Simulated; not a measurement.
# Mg2Bi2Ca, PBE: a self-consistent calculation at fixed positions

Program: an electronic-structure code (development build), plane waves with its own PAW datasets. The cell is disordered. It was generated, and needn't be a real material.

## Input

Lengths are in Å, energies in eV and positions fractional. Keys for the starting density, mixing and convergence are left out.

```yaml
crystal:
  lattice:
    - [4.743281, -3.56883, 0.401118]
    - [1.089525, 4.958668, -0.410023]
    - [-0.052359, -0.207098, 5.599794]
  atoms:
    - { symbol: Mg, position: [0.892371, 0.085524, 0.139518] }
    - { symbol: Mg, position: [0.231608, 0.742123, 0.076428] }
    - { symbol: Bi, position: [0.075214, 0.022529, 0.616188] }
    - { symbol: Bi, position: [0.48633, 0.787198, 0.547122] }
    - { symbol: Ca, position: [0.582616, 0.394501, 0.923381] }
kpoints:
  mp_grid: { grid: [4, 4, 3], shift: [0.0, 0.0, 0.5] }
magnetization:
  spin_polarized: false
scf:
  occupations: { method: fermi_dirac }
  lower_state_search: "off"
hamiltonian:
  pseudopotentials: { kind: paw }
  xc: pbe
basis:
  ecutwfc: 420
```

## Result

- Free energy: -30457.9196 eV per cell, -6091.5839 eV per atom (its zero depends on the PAW datasets)
- Energy extrapolated to zero smearing: -30457.8769 eV per cell
- Valence electrons: 60
- k-points at the start of the run: 26
- Spin: not polarised

Electrons near each atom are the smooth valence density's integral over a sphere (radii in Å: Mg 1.40, Bi 1.40, Ca 1.40). The spheres may overlap, only waves up to 11 Å⁻¹ are summed, and the values aren't ionic charges.

| Atom | Electrons |
|---|---|
| Mg 1 | 8.86 |
| Mg 2 | 8.85 |
| Bi 3 | 12.84 |
| Bi 4 | 12.87 |
| Ca 5 | 8.41 |

Long-wave Fourier components of the smooth valence density, as its integral over the cell times exp(-iG·r), in electrons:

| h k l | d, Å | Re | Im |
|---|---|---|---|
| 0 0 1 | 5.561 | -0.27 | 4.63 |
| 1 0 0 | 5.399 | -0.36 | -5.75 |
| 0 1 0 | 4.605 | 14.5 | 8.77 |
| 1 -1 0 | 4.555 | 4.36 | 7.35 |
| 1 0 1 | 3.945 | 4.45 | -1.43 |
| 1 0 -1 | 3.806 | 0.58 | 8.09 |
| 1 -1 1 | 3.756 | 0.69 | 0.30 |
| 0 1 -1 | 3.721 | -10.4 | -6.90 |
| 0 1 1 | 3.395 | -8.45 | -6.98 |
| 1 -1 -1 | 3.330 | -13.6 | -14.0 |
| 1 1 0 | 2.952 | 24.4 | -9.21 |
| 2 -1 0 | 2.913 | 5.63 | 6.17 |
| 0 0 2 | 2.780 | 12.4 | -19.1 |
| 2 0 0 | 2.699 | 8.57 | -3.83 |

This state isn't known to be the ground state.
